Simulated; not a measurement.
# Tm4Hg4, PBE: a self-consistent calculation at fixed positions

Program: an electronic-structure code (development build), plane waves with its own PAW datasets. The cell is strained, with displaced atoms. It was generated, and needn't be a real material.

## Input

Lengths are in Å, energies in eV and positions fractional. Keys for the starting density, mixing and convergence are left out.

```yaml
crystal:
  lattice:
    - [3.752518, -0.081428, -3.585922]
    - [-0.029201, 7.152497, 0.133654]
    - [3.647149, 0.052226, 3.480553]
  atoms:
    - { symbol: Tm, position: [0.00848, 0.243772, 0.487049], spin: 2.0 }
    - { symbol: Tm, position: [0.008973, 0.74144, 0.520471], spin: 2.0 }
    - { symbol: Tm, position: [0.515396, 0.261031, 0.002027], spin: 2.0 }
    - { symbol: Tm, position: [0.505228, 0.748581, 0.996394], spin: 2.0 }
    - { symbol: Hg, position: [0.007259, 0.003549, 0.004343], spin: 0.0 }
    - { symbol: Hg, position: [0.981716, 0.495573, 0.018541], spin: 0.0 }
    - { symbol: Hg, position: [0.495034, 0.997012, 0.493678], spin: 0.0 }
    - { symbol: Hg, position: [0.512011, 0.501919, 0.481812], spin: 0.0 }
kpoints:
  mp_grid: { grid: [4, 3, 4], shift: [0.5, 0.0, 0.5] }
magnetization:
  spin_polarized: true
scf:
  occupations: { method: gaussian, width: 0.1474 }
hamiltonian:
  pseudopotentials: { kind: paw }
  xc: pbe
basis:
  ecutwfc: 420
```

## Result

- Free energy: -106904.0387 eV per cell, -13363.0048 eV per atom (its zero depends on the PAW datasets)
- Energy extrapolated to zero smearing: -106903.8290 eV per cell
- Valence electrons: 172
- k-points at the start of the run: 24
- Spin: collinear
- Total spin moment of the cell: about 5.2 μB

Electrons near each atom are the smooth valence density's integral over a sphere (radii in Å: Tm 1.40, Hg 1.40). The spheres may overlap, only waves up to 11 Å⁻¹ are summed, and the values aren't ionic charges. The spin moments are the program's own, from other spheres that don't overlap.

| Atom | Electrons | Spin moment, μB |
|---|---|---|
| Tm 1 | 20.89 | 1.31 |
| Tm 2 | 20.88 | 1.31 |
| Tm 3 | 20.90 | 1.31 |
| Tm 4 | 20.88 | 1.31 |
| Hg 5 | 18.76 | -0.01 |
| Hg 6 | 18.78 | -0.01 |
| Hg 7 | 18.75 | 0.00 |
| Hg 8 | 18.78 | -0.01 |

Long-wave Fourier components of the smooth valence density, as the integral over the cell of the density times exp(-iG·r), in electrons:

| h k l | d, Å | Re | Im |
|---|---|---|---|
| 0 1 0 | 7.149 | -1.96 | -0.32 |
| 1 0 0 | 5.183 | -0.03 | 2.31 |
| 0 0 1 | 5.035 | 0.23 | -3.87 |
| 1 -1 0 | 4.262 | -0.03 | -2.89 |
| 0 1 1 | 4.159 | -5.70 | 1.25 |
| 1 1 0 | 4.133 | 2.47 | -5.61 |
| 0 1 -1 | 4.075 | 3.35 | -3.42 |
| 1 0 1 | 3.699 | -11.6 | 5.35 |
| 0 2 0 | 3.574 | -11.8 | -0.78 |
| 1 0 -1 | 3.530 | -12.4 | 3.66 |
| 1 -1 1 | 3.295 | 3.39 | -0.73 |
| 1 1 1 | 3.275 | -0.45 | -0.95 |
| 1 -1 -1 | 3.213 | -1.84 | -0.44 |
| 1 1 -1 | 3.119 | 5.96 | -1.23 |

This state isn't known to be the ground state. An open f shell has many self-consistent states, and a run often ends in a higher one.
